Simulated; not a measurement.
# Li4O8Ga3, PBE: a self-consistent calculation at fixed positions

Program: an electronic-structure code (development build), plane waves with its own PAW datasets. The cell is a crystal's, with a point defect. It was generated, and needn't be a real material.

## Input

Lengths are in Å, energies in eV and positions fractional. Keys for the starting density, mixing and convergence are left out.

```yaml
crystal:
  lattice:
    - [5.506057, 0.195479, -0.014696]
    - [0.230698, 6.372475, -0.028095]
    - [-0.013634, -0.022085, 5.16651]
  atoms:
    - { symbol: Li, position: [0.43396, 0.117988, 0.503025] }
    - { symbol: Li, position: [0.582571, 0.866443, 0.994257] }
    - { symbol: Li, position: [0.059688, 0.646431, 0.978256] }
    - { symbol: Li, position: [0.916253, 0.369614, 0.525227] }
    - { symbol: O, position: [0.046946, 0.114144, 0.34175] }
    - { symbol: O, position: [0.917873, 0.89257, 0.84544] }
    - { symbol: O, position: [0.455083, 0.615329, 0.84209] }
    - { symbol: O, position: [0.573304, 0.389197, 0.39686] }
    - { symbol: Ga, position: [0.089457, 0.119144, 0.991692] }
    - { symbol: Ga, position: [0.423064, 0.608492, 0.499166] }
    - { symbol: Ga, position: [0.587064, 0.389735, 0.033387] }
    - { symbol: O, position: [0.406285, 0.144582, 0.888071] }
    - { symbol: O, position: [0.598655, 0.861222, 0.35937] }
    - { symbol: O, position: [0.107148, 0.645611, 0.392767] }
    - { symbol: O, position: [0.882426, 0.336695, 0.906451] }
kpoints:
  mp_grid: { grid: [4, 3, 4], shift: [0.0, 0.5, 0.0] }
magnetization:
  spin_polarized: false
scf:
  occupations: { method: fermi_dirac, width: 0.1139 }
  lower_state_search: "off"
hamiltonian:
  pseudopotentials: { kind: paw }
  xc: pbe
basis:
  ecutwfc: 420
```

## Result

- Free energy: -16707.7351 eV per cell, -1113.8490 eV per atom (its zero depends on the PAW datasets)
- Energy extrapolated to zero smearing: -16707.4673 eV per cell
- Valence electrons: 99
- k-points at the start of the run: 26
- Spin: not polarised

Electrons near each atom are the smooth valence density's integral over a sphere (radii in Å: Li 1.40, O 0.95, Ga 1.40). The spheres may overlap, only waves up to 11 Å⁻¹ are summed, and the values aren't ionic charges.

| Atom | Electrons |
|---|---|
| Li 1 | 3.25 |
| Li 2 | 3.62 |
| Li 3 | 3.17 |
| Li 4 | 3.29 |
| O 5 | 5.49 |
| O 6 | 5.48 |
| O 7 | 5.77 |
| O 8 | 5.86 |
| Ga 9 | 13.37 |
| Ga 10 | 13.83 |
| Ga 11 | 13.15 |
| O 12 | 5.67 |
| O 13 | 5.44 |
| O 14 | 5.49 |
| O 15 | 5.80 |

Long-wave Fourier components of the smooth valence density, as its integral over the cell times exp(-iG·r), in electrons:

| h k l | d, Å | Re | Im |
|---|---|---|---|
| 0 1 0 | 6.360 | -8.19 | -8.17 |
| 1 0 0 | 5.495 | -10.9 | -2.24 |
| 0 0 1 | 5.166 | 10.5 | -0.74 |
| 1 1 0 | 4.314 | 23.7 | -10.8 |
| 0 1 -1 | 4.027 | 10.1 | -18.7 |
| 1 -1 0 | 4.018 | 16.0 | 2.41 |
| 0 1 1 | 3.994 | 8.79 | -16.8 |
| 1 0 -1 | 3.773 | 8.63 | 4.40 |
| 1 0 1 | 3.755 | 10.0 | 6.30 |
| 1 1 -1 | 3.327 | 0.69 | -5.64 |
| 1 1 1 | 3.296 | 0.41 | -7.35 |
| 0 2 0 | 3.180 | 1.31 | -9.53 |
| 1 -1 1 | 3.175 | 8.34 | -12.7 |
| 1 -1 -1 | 3.169 | 9.19 | -14.3 |

This state isn't known to be the ground state.
